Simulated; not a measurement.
# Se2Na2Cd2, r2SCAN with spin-orbit coupling: a self-consistent calculation at fixed positions

Program: an electronic-structure code (development build), plane waves with its own PAW datasets. The cell is a known structure type with other elements put in, at an estimated volume. It was generated, and needn't be a real material.

## Input

Lengths are in Å, energies in eV and positions fractional. Keys for the starting density, mixing and convergence are left out.

```yaml
crystal:
  lattice:
    - [4.319291, 0.0, 0.0]
    - [0.0, 4.319291, 0.0]
    - [0.0, 0.0, 7.184771]
  atoms:
    - { symbol: Se, position: [0.25, 0.25, 0.723] }
    - { symbol: Se, position: [0.75, 0.75, 0.277] }
    - { symbol: Na, position: [0.25, 0.25, 0.151] }
    - { symbol: Na, position: [0.75, 0.75, 0.849] }
    - { symbol: Cd, position: [0.75, 0.25, 0.5] }
    - { symbol: Cd, position: [0.25, 0.75, 0.5] }
kpoints:
  mp_grid: { grid: [4, 4, 3], shift: [0.0, 0.0, 0.5] }
magnetization:
  noncollinear: true
  spin_orbit: true
scf:
  occupations: { method: fermi_dirac, width: 0.0231 }
hamiltonian:
  pseudopotentials: { kind: paw_fr }
  xc: r2scan
basis:
  ecutwfc: 500
```

## Result

- Free energy: -30449.0525 eV per cell, -5074.8421 eV per atom (its zero depends on the PAW datasets)
- Energy extrapolated to zero smearing: -30449.0490 eV per cell
- Valence electrons: 90
- k-points at the start of the run: 12
- Spin: spinor wavefunctions, with every site's spin moment under 0.01 μB

Electrons near each atom are the smooth valence density's integral over a sphere (radii in Å: Se 1.40, Na 1.40, Cd 1.40). The spheres may overlap, only waves up to 11 Å⁻¹ are summed, and the values aren't ionic charges.

| Atom | Electrons |
|---|---|
| Se 1 | 15.13 |
| Se 2 | 15.13 |
| Na 3 | 8.25 |
| Na 4 | 8.25 |
| Cd 5 | 18.89 |
| Cd 6 | 18.89 |

Long-wave Fourier components of the smooth valence density, as its integral over the cell times exp(-iG·r), in electrons:

| h k l | d, Å | Re | Im |
|---|---|---|---|
| 0 0 1 | 7.185 | -32.2 | 0.00 |
| 0 1 1 | 3.702 | 12.6 | 0.00 |
| 0 1 -1 | 3.702 | -12.6 | 0.00 |
| 1 0 1 | 3.702 | 12.6 | 0.00 |
| 1 0 -1 | 3.702 | -12.6 | 0.00 |
| 0 0 2 | 3.592 | 2.34 | 0.00 |
| 1 1 0 | 3.054 | -8.13 | 0.00 |
| 1 -1 0 | 3.054 | 8.13 | 0.00 |
| 1 1 1 | 2.811 | -29.7 | 0.00 |
| 1 1 -1 | 2.811 | -29.7 | 0.00 |
| 1 -1 1 | 2.811 | 29.7 | 0.00 |
| 1 -1 -1 | 2.811 | 29.7 | 0.00 |
| 0 1 2 | 2.762 | -19.0 | 0.00 |
| 0 1 -2 | 2.762 | 19.0 | 0.00 |

This state isn't known to be the ground state.
